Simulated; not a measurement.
# Dy2B4Ru4, a composed functional: a self-consistent calculation at fixed positions

Program: an electronic-structure code (development build), plane waves with its own PAW datasets. The cell is a known structure type with other elements put in, at an estimated volume. It was generated, and needn't be a real material.

## Input

Lengths are in Å, energies in eV and positions fractional. Keys for the starting density, mixing and convergence are left out.

```yaml
crystal:
  lattice:
    - [-3.205017, 4.47554, 0.0]
    - [3.205017, 0.0, 4.954358]
    - [3.205017, 4.47554, 0.0]
  atoms:
    - { symbol: Dy, position: [0.25, 0.5, 0.25] }
    - { symbol: B, position: [0.5719, 0.5, 0.5719] }
    - { symbol: B, position: [0.9281, 0.5, 0.9281] }
    - { symbol: B, position: [0.3134, 0.0, 0.3134] }
    - { symbol: B, position: [0.6866, 0.0, 0.6866] }
    - { symbol: Dy, position: [0.0, 0.0, 0.0] }
    - { symbol: Ru, position: [0.8856, 0.7712, 0.6144] }
    - { symbol: Ru, position: [0.6144, 0.2288, 0.8856] }
    - { symbol: Ru, position: [0.3627, 0.7254, 0.6373] }
    - { symbol: Ru, position: [0.6373, 0.2746, 0.3627] }
kpoints:
  mp_grid: { grid: [4, 4, 4], shift: [0.0, 0.5, 0.0] }
magnetization:
  spin_polarized: false
scf:
  occupations: { method: fermi_dirac, width: 0.1313 }
  lower_state_search: standard
hamiltonian:
  pseudopotentials: { kind: paw }
  xc: { exchange: r2scan, correlation: pbe }
basis:
  ecutwfc: 500
```

## Result

- Free energy: -45416.2445 eV per cell, -4541.6245 eV per atom (its zero depends on the PAW datasets)
- Energy extrapolated to zero smearing: -45415.8102 eV per cell
- Valence electrons: 116
- k-points at the start of the run: 32 (the crystal's symmetry wasn't imposed)
- Spin: not polarised

Electrons near each atom are the smooth valence density's integral over a sphere (radii in Å: Dy 1.40, B 1.15, Ru 1.40). The spheres may overlap, only waves up to 11 Å⁻¹ are summed, and the values aren't ionic charges.

| Atom | Electrons |
|---|---|
| Dy 1 | 17.80 |
| B 2 | 3.30 |
| B 3 | 3.30 |
| B 4 | 3.22 |
| B 5 | 3.22 |
| Dy 6 | 17.80 |
| Ru 7 | 15.77 |
| Ru 8 | 15.77 |
| Ru 9 | 15.67 |
| Ru 10 | 15.67 |

Long-wave Fourier components of the smooth valence density, as the integral over the cell of the density times exp(-iG·r), in electrons:

| h k l | d, Å | Re | Im |
|---|---|---|---|
| 0 1 0 | 4.954 | -0.56 | 0.00 |
| 0 0 1 | 4.612 | -2.43 | 2.85 |
| 0 1 1 | 4.612 | -2.44 | -2.86 |
| 1 0 0 | 4.612 | -2.44 | 2.86 |
| 1 -1 0 | 4.612 | -2.43 | -2.85 |
| 1 0 1 | 4.476 | -0.34 | 0.00 |
| 1 -1 1 | 3.321 | 16.4 | 0.00 |
| 1 1 1 | 3.321 | 16.4 | 0.00 |
| 0 1 -1 | 2.790 | 26.4 | -25.9 |
| 1 1 0 | 2.790 | 26.4 | 25.9 |
| 1 -2 0 | 2.790 | 26.4 | -25.9 |
| 0 2 1 | 2.790 | 26.4 | -25.9 |
| 1 0 -1 | 2.691 | 22.9 | 0.00 |
| 1 -2 -1 | 2.691 | 22.9 | 0.00 |

This state isn't known to be the ground state. Spin polarisation was switched off, and a magnetic state may lie much lower.
